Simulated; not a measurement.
# O3Sn2Cs2, PBEsol: a self-consistent calculation at fixed positions

Program: an electronic-structure code (development build), plane waves with its own PAW datasets. The cell is a known structure type with other elements put in, at an estimated volume. It was generated, and needn't be a real material.

## Input

Lengths are in Å, energies in eV and positions fractional. Keys for the starting density, mixing and convergence are left out.

```yaml
crystal:
  lattice:
    - [3.096508, 1.78777, 4.928479]
    - [-3.096508, 1.78777, 4.928479]
    - [0.0, -3.575541, 4.928479]
  atoms:
    - { symbol: O, position: [0.0, 0.0, 0.5] }
    - { symbol: O, position: [0.5, 0.0, 0.0] }
    - { symbol: O, position: [0.0, 0.5, 0.0] }
    - { symbol: Sn, position: [0.24013, 0.24013, 0.24013] }
    - { symbol: Sn, position: [0.75987, 0.75987, 0.75987] }
    - { symbol: Cs, position: [0.0, 0.0, 0.0] }
    - { symbol: Cs, position: [0.5, 0.5, 0.5] }
kpoints:
  mp_grid: { grid: [4, 4, 4], shift: [0.5, 0.5, 0.5] }
magnetization:
  spin_polarized: false
scf:
  occupations: { method: fermi_dirac, width: 0.0351 }
  lower_state_search: "off"
hamiltonian:
  pseudopotentials: { kind: paw }
  xc: pbesol
basis:
  ecutwfc: 420
```

## Result

- Free energy: -24755.9609 eV per cell, -3536.5658 eV per atom (its zero depends on the PAW datasets)
- Energy extrapolated to zero smearing: -24755.9609 eV per cell
- Valence electrons: 64
- k-points at the start of the run: 10
- Spin: not polarised

Electrons near each atom are the smooth valence density's integral over a sphere (radii in Å: O 0.95, Sn 1.40, Cs 1.40). The spheres may overlap, only waves up to 11 Å⁻¹ are summed, and the values aren't ionic charges.

| Atom | Electrons |
|---|---|
| O 1 | 5.64 |
| O 2 | 5.64 |
| O 3 | 5.64 |
| Sn 4 | 12.38 |
| Sn 5 | 12.38 |
| Cs 6 | 6.73 |
| Cs 7 | 6.72 |

Long-wave Fourier components of the smooth valence density, as the integral over the cell of the density times exp(-iG·r), in electrons:

| h k l | d, Å | Re | Im |
|---|---|---|---|
| 0 0 1 | 5.042 | 6.91 | 0.00 |
| 0 1 0 | 5.042 | 6.91 | 0.00 |
| 1 0 0 | 5.042 | 6.91 | 0.00 |
| 1 1 1 | 4.928 | -20.6 | 0.00 |
| 0 1 1 | 4.341 | -15.6 | 0.00 |
| 1 0 1 | 4.341 | -15.6 | 0.00 |
| 1 1 0 | 4.341 | -15.6 | 0.00 |
| 1 -1 0 | 3.096 | 18.5 | 0.00 |
| 0 1 -1 | 3.096 | 18.5 | 0.00 |
| 1 0 -1 | 3.096 | 18.5 | 0.00 |
| 1 1 2 | 3.043 | 17.4 | 0.00 |
| 1 2 1 | 3.043 | 17.4 | 0.00 |
| 2 1 1 | 3.043 | 17.4 | 0.00 |
| 1 -1 1 | 2.639 | -11.6 | 0.00 |

This state isn't known to be the ground state.
